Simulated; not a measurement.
# Cl6NaBiCs2, PBE: a self-consistent calculation at fixed positions

Program: an electronic-structure code (development build), plane waves with its own PAW datasets. The cell is a known structure type with other elements put in, at an estimated volume. It was generated, and needn't be a real material.

## Input

Lengths are in Å, energies in eV and positions fractional. Keys for the starting density, mixing and convergence are left out.

```yaml
crystal:
  lattice:
    - [0.0, 5.272257, 5.272257]
    - [5.272257, 0.0, 5.272257]
    - [5.272257, 5.272257, 0.0]
  atoms:
    - { symbol: Cl, position: [0.76, 0.24, 0.24] }
    - { symbol: Cl, position: [0.24, 0.76, 0.24] }
    - { symbol: Cl, position: [0.24, 0.76, 0.76] }
    - { symbol: Cl, position: [0.76, 0.24, 0.76] }
    - { symbol: Cl, position: [0.24, 0.24, 0.76] }
    - { symbol: Cl, position: [0.76, 0.76, 0.24] }
    - { symbol: Na, position: [0.5, 0.5, 0.5] }
    - { symbol: Bi, position: [0.0, 0.0, 0.0] }
    - { symbol: Cs, position: [0.25, 0.25, 0.25] }
    - { symbol: Cs, position: [0.75, 0.75, 0.75] }
kpoints:
  mp_grid: { grid: [3, 3, 3], shift: [0.0, 0.0, 0.0] }
magnetization:
  spin_polarized: false
scf:
  occupations: { method: fermi_dirac, width: 0.011 }
  lower_state_search: "off"
hamiltonian:
  pseudopotentials: { kind: paw }
  xc: pbe
basis:
  ecutwfc: 420
```

## Result

- Free energy: -31716.6372 eV per cell, -3171.6637 eV per atom (its zero depends on the PAW datasets)
- Energy extrapolated to zero smearing: -31716.6372 eV per cell
- Valence electrons: 84
- k-points at the start of the run: 4
- Spin: not polarised

Electrons near each atom are the smooth valence density's integral over a sphere (radii in Å: Cl 1.28, Na 1.40, Bi 1.40, Cs 1.40). The spheres may overlap, only waves up to 11 Å⁻¹ are summed, and the values aren't ionic charges.

| Atom | Electrons |
|---|---|
| Cl 1 | 6.28 |
| Cl 2 | 6.28 |
| Cl 3 | 6.28 |
| Cl 4 | 6.28 |
| Cl 5 | 6.28 |
| Cl 6 | 6.28 |
| Na 7 | 8.30 |
| Bi 8 | 12.86 |
| Cs 9 | 6.68 |
| Cs 10 | 6.68 |

Long-wave Fourier components of the smooth valence density, as its integral over the cell times exp(-iG·r), in electrons:

| h k l | d, Å | Re | Im |
|---|---|---|---|
| 0 0 1 | 6.088 | 6.50 | 0.00 |
| 0 1 0 | 6.088 | 6.50 | 0.00 |
| 1 0 0 | 6.088 | 6.50 | 0.00 |
| 1 1 1 | 6.088 | 6.50 | 0.00 |
| 0 1 1 | 5.272 | 18.9 | 0.00 |
| 1 0 1 | 5.272 | 18.9 | 0.00 |
| 1 1 0 | 5.272 | 18.9 | 0.00 |
| 0 1 -1 | 3.728 | 16.2 | 0.00 |
| 1 0 -1 | 3.728 | 16.2 | 0.00 |
| 1 1 2 | 3.728 | 16.2 | 0.00 |
| 1 -1 0 | 3.728 | 16.2 | 0.00 |
| 1 2 1 | 3.728 | 16.2 | 0.00 |
| 2 1 1 | 3.728 | 16.2 | 0.00 |
| 0 1 2 | 3.179 | 1.03 | 0.00 |

This state isn't known to be the ground state.
